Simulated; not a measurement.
# LaSn3, PBE: a self-consistent calculation at fixed positions

Program: an electronic-structure code (development build), plane waves with its own PAW datasets. The cell is strained, with displaced atoms. It was generated, and needn't be a real material.

## Input

Lengths are in Å, energies in eV and positions fractional. Keys for the starting density, mixing and convergence are left out.

```yaml
crystal:
  lattice:
    - [4.867692, -0.005227, -0.064142]
    - [-0.005227, 4.741906, -0.100241]
    - [-0.064142, -0.100241, 4.735798]
  atoms:
    - { symbol: La, position: [0.937496, 0.024988, 0.967582] }
    - { symbol: Sn, position: [0.979141, 0.459227, 0.507393] }
    - { symbol: Sn, position: [0.437596, 0.001602, 0.541782] }
    - { symbol: Sn, position: [0.468947, 0.507624, 0.056395] }
kpoints:
  mp_grid: { grid: [4, 4, 4], shift: [0.0, 0.5, 0.0] }
magnetization:
  spin_polarized: false
scf:
  occupations: { method: fermi_dirac }
  lower_state_search: "off"
hamiltonian:
  pseudopotentials: { kind: paw }
  xc: pbe
basis:
  ecutwfc: 420
```

## Result

- Free energy: -24324.5588 eV per cell, -6081.1397 eV per atom (its zero depends on the PAW datasets)
- Energy extrapolated to zero smearing: -24324.5179 eV per cell
- Valence electrons: 53
- k-points at the start of the run: 32
- Spin: not polarised

Electrons near each atom are the smooth valence density's integral over a sphere (radii in Å: La 1.40, Sn 1.40). The spheres may overlap, only waves up to 11 Å⁻¹ are summed, and the values aren't ionic charges.

| Atom | Electrons |
|---|---|
| La 1 | 8.31 |
| Sn 2 | 12.25 |
| Sn 3 | 12.24 |
| Sn 4 | 12.21 |

Long-wave Fourier components of the smooth valence density, as the integral over the cell of the density times exp(-iG·r), in electrons:

| h k l | d, Å | Re | Im |
|---|---|---|---|
| 1 0 0 | 4.866 | -3.47 | -2.16 |
| 0 1 0 | 4.739 | -3.62 | -3.48 |
| 0 0 1 | 4.731 | -4.36 | 1.01 |
| 1 0 -1 | 3.439 | -4.67 | 0.09 |
| 0 1 -1 | 3.421 | -4.24 | -4.07 |
| 1 -1 0 | 3.400 | -4.41 | 2.31 |
| 1 1 0 | 3.390 | -3.12 | -4.34 |
| 1 0 1 | 3.348 | -4.98 | 4.47 |
| 0 1 1 | 3.280 | -3.41 | 7.83 |
| 1 1 -1 | 2.822 | 23.4 | 11.7 |
| 1 -1 1 | 2.776 | 25.0 | 1.26 |
| 1 -1 -1 | 2.746 | 22.7 | 9.39 |
| 1 1 1 | 2.694 | 24.3 | 3.20 |
| 2 0 0 | 2.433 | 19.0 | 10.7 |

This state isn't known to be the ground state.
